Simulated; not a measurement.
# CrTi3N, RPBE with spin-orbit coupling: a self-consistent calculation at fixed positions

Program: an electronic-structure code (development build), plane waves with its own PAW datasets. The cell is a known structure type with other elements put in, at an estimated volume. It was generated, and needn't be a real material.

## Input

Lengths are in Å, energies in eV and positions fractional. Keys for the starting density, mixing and convergence are left out.

```yaml
crystal:
  lattice:
    - [3.81193649, 0.0, 0.0]
    - [0.0, 3.81193649, 0.0]
    - [0.0, 0.0, 3.81193649]
  atoms:
    - { symbol: Cr, position: [0.0, 0.0, 0.0], spin: 3, spin_axis: [0.0, 0.0, 1.0] }
    - { symbol: Ti, position: [0.0, 0.5, 0.5], spin: 1, spin_axis: [0.0, 0.0, 1.0] }
    - { symbol: Ti, position: [0.5, 0.0, 0.5], spin: 1, spin_axis: [0.0, 0.0, 1.0] }
    - { symbol: Ti, position: [0.5, 0.5, 0.0], spin: 1, spin_axis: [0.0, 0.0, 1.0] }
    - { symbol: "N", position: [0.5, 0.5, 0.5] }
kpoints:
  mp_grid: { grid: [5, 5, 5], shift: [0.0, 0.0, 0.0] }
magnetization:
  noncollinear: true
  spin_orbit: true
scf:
  occupations: { method: fermi_dirac }
hamiltonian:
  pseudopotentials: { kind: paw_fr }
  xc: rpbe
basis:
  ecutwfc: 420
```

## Result

- Free energy: -11281.0429 eV per cell, -2256.2086 eV per atom (its zero depends on the PAW datasets)
- Energy extrapolated to zero smearing: -11280.9897 eV per cell
- Valence electrons: 55
- k-points at the start of the run: 18
- Spin: spinor wavefunctions, with every site's spin moment under 0.01 μB

Electrons near each atom are the smooth valence density's integral over a sphere (radii in Å: Cr 1.40, Ti 1.40, N 1.02). The spheres may overlap, only waves up to 11 Å⁻¹ are summed, and the values aren't ionic charges.

| Atom | Electrons |
|---|---|
| Cr 1 | 13.71 |
| Ti 2 | 12.04 |
| Ti 3 | 12.04 |
| Ti 4 | 12.04 |
| N 5 | 5.55 |

Long-wave Fourier components of the smooth valence density, as its integral over the cell times exp(-iG·r), in electrons:

| h k l | d, Å | Re | Im |
|---|---|---|---|
| 0 0 1 | 3.812 | -1.78 | 0.00 |
| 0 1 0 | 3.812 | -1.78 | 0.00 |
| 1 0 0 | 3.812 | -1.78 | 0.00 |
| 0 1 1 | 2.695 | 5.12 | 0.00 |
| 0 1 -1 | 2.695 | 5.12 | 0.00 |
| 1 0 1 | 2.695 | 5.12 | 0.00 |
| 1 0 -1 | 2.695 | 5.12 | 0.00 |
| 1 1 0 | 2.695 | 5.12 | 0.00 |
| 1 -1 0 | 2.695 | 5.12 | 0.00 |
| 1 1 1 | 2.201 | 21.0 | 0.00 |
| 1 1 -1 | 2.201 | 21.0 | 0.00 |
| 1 -1 1 | 2.201 | 21.0 | 0.00 |
| 1 -1 -1 | 2.201 | 21.0 | 0.00 |
| 0 0 2 | 1.906 | 21.7 | 0.00 |

This state isn't known to be the ground state.
